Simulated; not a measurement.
# KRh2Ge2, a composed functional: a self-consistent calculation at fixed positions

Program: an electronic-structure code (development build), plane waves with its own PAW datasets. The cell is a known structure type with other elements put in, then strained and with its atoms displaced. It was generated, and needn't be a real material.

## Input

Lengths are in Å, energies in eV and positions fractional. Keys for the starting density, mixing and convergence are left out.

```yaml
crystal:
  lattice:
    - [-0.005761, 4.236176, 0.058759]
    - [4.220805, -0.005761, 0.016985]
    - [2.086862, 2.043738, -5.155491]
  atoms:
    - { symbol: K, position: [0.992076, 0.019009, 0.987624] }
    - { symbol: Rh, position: [0.714637, 0.259662, 0.521693] }
    - { symbol: Rh, position: [0.272046, 0.745746, 0.490359] }
    - { symbol: Ge, position: [0.349045, 0.330512, 0.274665] }
    - { symbol: Ge, position: [0.617555, 0.624359, 0.749744] }
kpoints:
  mp_grid: { grid: [3, 3, 2], shift: [0, 0, 0] }
magnetization:
  spin_polarized: false
scf:
  occupations: { method: methfessel_paxton, width: 0.0223 }
hamiltonian:
  pseudopotentials: { kind: paw }
  xc: { preset: r2scan0, exx: 0.086 }
basis:
  ecutwfc: 500
```

## Result

The hybrid ran on the mesh above. Its free energy and density were then corrected to a 5×5×4 mesh, by adding the change that an r2SCAN run showed between the two meshes.

- Free energy: -22979.0652 eV per cell, -4595.8130 eV per atom (its zero depends on the PAW datasets)
- Valence electrons: 71
- k-points at the start of the run: 10
- Spin: not polarised

Electrons near each atom are the smooth valence density's integral over a sphere (radii in Å: K 1.40, Rh 1.40, Ge 1.40). The spheres may overlap, only waves up to 11 Å⁻¹ are summed, and the values aren't ionic charges.

| Atom | Electrons |
|---|---|
| K 1 | 7.96 |
| Rh 2 | 16.47 |
| Rh 3 | 16.48 |
| Ge 4 | 13.34 |
| Ge 5 | 13.30 |

Long-wave Fourier components of the smooth valence density, as its integral over the cell times exp(-iG·r), in electrons:

| h k l | d, Å | Re | Im |
|---|---|---|---|
| 0 0 1 | 5.192 | -23.6 | 1.79 |
| 1 0 0 | 3.960 | -13.1 | -1.42 |
| 0 1 0 | 3.921 | -8.11 | -2.58 |
| 0 1 1 | 3.899 | -6.58 | -1.52 |
| 1 0 1 | 3.884 | -6.99 | 0.36 |
| 1 -1 0 | 2.994 | 3.36 | -1.12 |
| 1 1 1 | 2.985 | 2.47 | 3.59 |
| 1 0 -1 | 2.717 | 24.2 | 2.93 |
| 0 1 -1 | 2.687 | 18.2 | 2.40 |
| 0 1 2 | 2.666 | 12.9 | 0.44 |
| 1 0 2 | 2.644 | 18.5 | 0.22 |
| 1 1 0 | 2.616 | 19.7 | -0.70 |
| 1 -1 -1 | 2.609 | 22.1 | 2.15 |
| 0 0 2 | 2.596 | 5.15 | 1.96 |

This state isn't known to be the ground state.
